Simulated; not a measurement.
# O6Li2Se2, r2SCAN: a self-consistent calculation at fixed positions

Program: an electronic-structure code (development build), plane waves with its own PAW datasets. The cell is a known structure type with other elements put in, at an estimated volume. It was generated, and needn't be a real material.

## Input

Lengths are in Å, energies in eV and positions fractional. Keys for the starting density, mixing and convergence are left out.

```yaml
crystal:
  lattice:
    - [5.07697, 0.0, 0.0]
    - [-2.538485, 4.396788, 0.0]
    - [0.0, 0.0, 4.791518]
  atoms:
    - { symbol: O, position: [0.3425, 0.094, 0.9152] }
    - { symbol: O, position: [0.2485, 0.3425, 0.4152] }
    - { symbol: O, position: [0.906, 0.2485, 0.9152] }
    - { symbol: O, position: [0.6575, 0.906, 0.4152] }
    - { symbol: O, position: [0.7515, 0.6575, 0.9152] }
    - { symbol: O, position: [0.094, 0.7515, 0.4152] }
    - { symbol: Li, position: [0.0, 0.0, 0.661] }
    - { symbol: Li, position: [0.0, 0.0, 0.161] }
    - { symbol: Se, position: [0.3333, 0.6667, 0.25] }
    - { symbol: Se, position: [0.6666, 0.3333, 0.75] }
kpoints:
  mp_grid: { grid: [4, 4, 4], shift: [0.0, 0.0, 0.5] }
magnetization:
  spin_polarized: false
scf:
  occupations: { method: fermi_dirac }
  lower_state_search: "off"
hamiltonian:
  pseudopotentials: { kind: paw }
  xc: r2scan
basis:
  ecutwfc: 500
```

## Result

- Free energy: -14772.3583 eV per cell, -1477.2358 eV per atom (its zero depends on the PAW datasets)
- Energy extrapolated to zero smearing: -14772.2502 eV per cell
- Valence electrons: 74
- k-points at the start of the run: 32
- Spin: not polarised

Electrons near each atom are the smooth valence density's integral over a sphere (radii in Å: O 0.95, Li 1.40, Se 1.40). The spheres may overlap, only waves up to 11 Å⁻¹ are summed, and the values aren't ionic charges.

| Atom | Electrons |
|---|---|
| O 1 | 5.78 |
| O 2 | 5.78 |
| O 3 | 5.78 |
| O 4 | 5.78 |
| O 5 | 5.78 |
| O 6 | 5.78 |
| Li 7 | 4.16 |
| Li 8 | 4.16 |
| Se 9 | 16.94 |
| Se 10 | 16.94 |

Long-wave Fourier components of the smooth valence density, as its integral over the cell times exp(-iG·r), in electrons:

| h k l | d, Å | Re | Im |
|---|---|---|---|
| 0 1 0 | 4.397 | -5.13 | 0.00 |
| 1 0 0 | 4.397 | -5.13 | 0.00 |
| 1 -1 0 | 4.397 | -5.13 | 0.00 |
| 0 1 1 | 3.240 | 22.5 | -5.69 |
| 0 1 -1 | 3.240 | -22.5 | -5.69 |
| 1 0 1 | 3.240 | -22.5 | 5.69 |
| 1 0 -1 | 3.240 | 22.5 | 5.70 |
| 1 -1 1 | 3.240 | 22.5 | -5.69 |
| 1 -1 -1 | 3.240 | -22.5 | -5.70 |
| 1 1 0 | 2.538 | 13.0 | 0.01 |
| 1 -2 0 | 2.538 | 13.0 | 0.01 |
| 2 -1 0 | 2.538 | 13.0 | 0.01 |
| 0 0 2 | 2.396 | -8.78 | 16.6 |
| 1 1 1 | 2.243 | 6.30 | -10.5 |

This state isn't known to be the ground state.
